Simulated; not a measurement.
# ReBa2F6, r2SCAN: a self-consistent calculation at fixed positions

Program: an electronic-structure code (development build), plane waves with its own PAW datasets. The cell is a known structure type with other elements put in, at an estimated volume. It was generated, and needn't be a real material.

## Input

Lengths are in Å, energies in eV and positions fractional. Keys for the starting density, mixing and convergence are left out.

```yaml
crystal:
  lattice:
    - [3.52014413, 6.09706493, 0.0]
    - [-3.52014413, 6.09706493, 0.0]
    - [0.0, 0.0, 5.47773032]
  atoms:
    - { symbol: Re, position: [0.0, 0.0, 0.0] }
    - { symbol: Ba, position: [0.6667, 0.6666, 0.703] }
    - { symbol: Ba, position: [0.3333, 0.3334, 0.297] }
    - { symbol: F, position: [0.3126, 0.8437, 0.2324] }
    - { symbol: F, position: [0.8437, 0.3126, 0.2324] }
    - { symbol: F, position: [0.8437, 0.8437, 0.2324] }
    - { symbol: F, position: [0.1563, 0.1563, 0.7676] }
    - { symbol: F, position: [0.1563, 0.6874, 0.7676] }
    - { symbol: F, position: [0.6874, 0.1563, 0.7676] }
kpoints:
  mp_grid: { grid: [3, 3, 4], shift: [0.0, 0.0, 0.0] }
magnetization:
  spin_polarized: false
scf:
  occupations: { method: methfessel_paxton, width: 0.1902 }
  lower_state_search: "off"
hamiltonian:
  pseudopotentials: { kind: paw }
  xc: r2scan
basis:
  ecutwfc: 500
```

## Result

- Free energy: -27670.9641 eV per cell, -3074.5516 eV per atom (its zero depends on the PAW datasets)
- Energy extrapolated to zero smearing: -27670.9501 eV per cell
- Valence electrons: 77
- k-points at the start of the run: 14
- Spin: not polarised

Electrons near each atom are the smooth valence density's integral over a sphere (radii in Å: Re 1.40, Ba 1.40, F 0.96). The spheres may overlap, only waves up to 11 Å⁻¹ are summed, and the values aren't ionic charges.

| Atom | Electrons |
|---|---|
| Re 1 | 13.07 |
| Ba 2 | 7.18 |
| Ba 3 | 7.18 |
| F 4 | 6.66 |
| F 5 | 6.66 |
| F 6 | 6.66 |
| F 7 | 6.66 |
| F 8 | 6.66 |
| F 9 | 6.66 |

Long-wave Fourier components of the smooth valence density, as its integral over the cell times exp(-iG·r), in electrons:

| h k l | d, Å | Re | Im |
|---|---|---|---|
| 0 1 0 | 6.097 | 15.5 | 0.00 |
| 1 0 0 | 6.097 | 15.5 | 0.00 |
| 1 1 0 | 6.097 | 15.5 | 0.00 |
| 0 0 1 | 5.478 | 12.7 | 0.00 |
| 0 1 1 | 4.075 | 13.7 | 0.00 |
| 0 1 -1 | 4.075 | 12.1 | 0.00 |
| 1 0 1 | 4.075 | 13.7 | 0.00 |
| 1 0 -1 | 4.075 | 12.1 | 0.00 |
| 1 1 1 | 4.075 | 12.1 | 0.00 |
| 1 1 -1 | 4.075 | 13.7 | 0.00 |
| 1 2 0 | 3.520 | 6.57 | 0.00 |
| 1 -1 0 | 3.520 | 6.57 | 0.00 |
| 2 1 0 | 3.520 | 6.57 | 0.00 |
| 0 2 0 | 3.049 | -11.8 | 0.00 |

This state isn't known to be the ground state.
